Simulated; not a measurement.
# Sn8Ru2Ca2, PBEsol: a self-consistent calculation at fixed positions

Program: an electronic-structure code (development build), plane waves with its own PAW datasets. The cell is a known structure type with other elements put in, then strained and with its atoms displaced. It was generated, and needn't be a real material.

## Input

Lengths are in Å, energies in eV and positions fractional. Keys for the starting density, mixing and convergence are left out.

```yaml
crystal:
  lattice:
    - [-0.078891, 6.733747, 0.098458]
    - [7.024669, -0.078891, 0.007077]
    - [3.466923, 3.244441, -5.908547]
  atoms:
    - { symbol: Sn, position: [0.669799, 0.523775, 0.291366] }
    - { symbol: Sn, position: [0.507888, 0.011483, 0.288382] }
    - { symbol: Sn, position: [0.003848, 0.148677, 0.29391] }
    - { symbol: Sn, position: [0.219662, 0.74853, 0.247122] }
    - { symbol: Sn, position: [0.816324, 0.33308, 0.73524] }
    - { symbol: Sn, position: [0.963707, 0.797308, 0.745732] }
    - { symbol: Sn, position: [0.506188, 0.982195, 0.733149] }
    - { symbol: Sn, position: [0.320313, 0.481049, 0.743619] }
    - { symbol: Ru, position: [0.2571, 0.201533, 0.527674] }
    - { symbol: Ru, position: [0.731371, 0.777287, 0.499423] }
    - { symbol: Ca, position: [0.009295, 0.975165, 0.016469] }
    - { symbol: Ca, position: [0.510336, 0.501784, 0.986296] }
kpoints:
  mp_grid: { grid: [3, 3, 3], shift: [0.5, 0.5, 0.0] }
magnetization:
  spin_polarized: false
scf:
  occupations: { method: fermi_dirac }
  lower_state_search: "off"
hamiltonian:
  pseudopotentials: { kind: paw }
  xc: pbesol
basis:
  ecutwfc: 420
```

## Result

- Free energy: -62819.4249 eV per cell, -5234.9521 eV per atom (its zero depends on the PAW datasets)
- Energy extrapolated to zero smearing: -62819.3251 eV per cell
- Valence electrons: 164
- k-points at the start of the run: 14
- Spin: not polarised

Electrons near each atom are the smooth valence density's integral over a sphere (radii in Å: Sn 1.40, Ru 1.40, Ca 1.40). The spheres may overlap, only waves up to 11 Å⁻¹ are summed, and the values aren't ionic charges.

| Atom | Electrons |
|---|---|
| Sn 1 | 12.23 |
| Sn 2 | 12.32 |
| Sn 3 | 12.33 |
| Sn 4 | 12.28 |
| Sn 5 | 12.19 |
| Sn 6 | 12.29 |
| Sn 7 | 12.29 |
| Sn 8 | 12.27 |
| Ru 9 | 15.00 |
| Ru 10 | 15.26 |
| Ca 11 | 8.79 |
| Ca 12 | 8.78 |

Long-wave Fourier components of the smooth valence density, as its integral over the cell times exp(-iG·r), in electrons:

| h k l | d, Å | Re | Im |
|---|---|---|---|
| 0 1 0 | 6.058 | 11.2 | 6.06 |
| 0 1 1 | 6.044 | -3.69 | -6.30 |
| 0 0 1 | 5.960 | -23.3 | 3.30 |
| 1 0 0 | 5.934 | -6.30 | 2.27 |
| 1 0 1 | 5.790 | 1.89 | -2.51 |
| 1 -1 0 | 4.916 | 21.2 | -4.85 |
| 1 1 1 | 4.804 | 15.0 | -4.61 |
| 1 -1 -1 | 3.828 | -6.43 | -1.65 |
| 1 1 0 | 3.781 | -0.92 | -5.80 |
| 1 -1 1 | 3.757 | -9.73 | -1.26 |
| 1 1 2 | 3.701 | -10.4 | 3.10 |
| 0 2 1 | 3.512 | -1.35 | 5.02 |
| 1 0 -1 | 3.465 | 4.81 | -3.75 |
| 0 1 -1 | 3.462 | -10.7 | 10.7 |

This state isn't known to be the ground state.
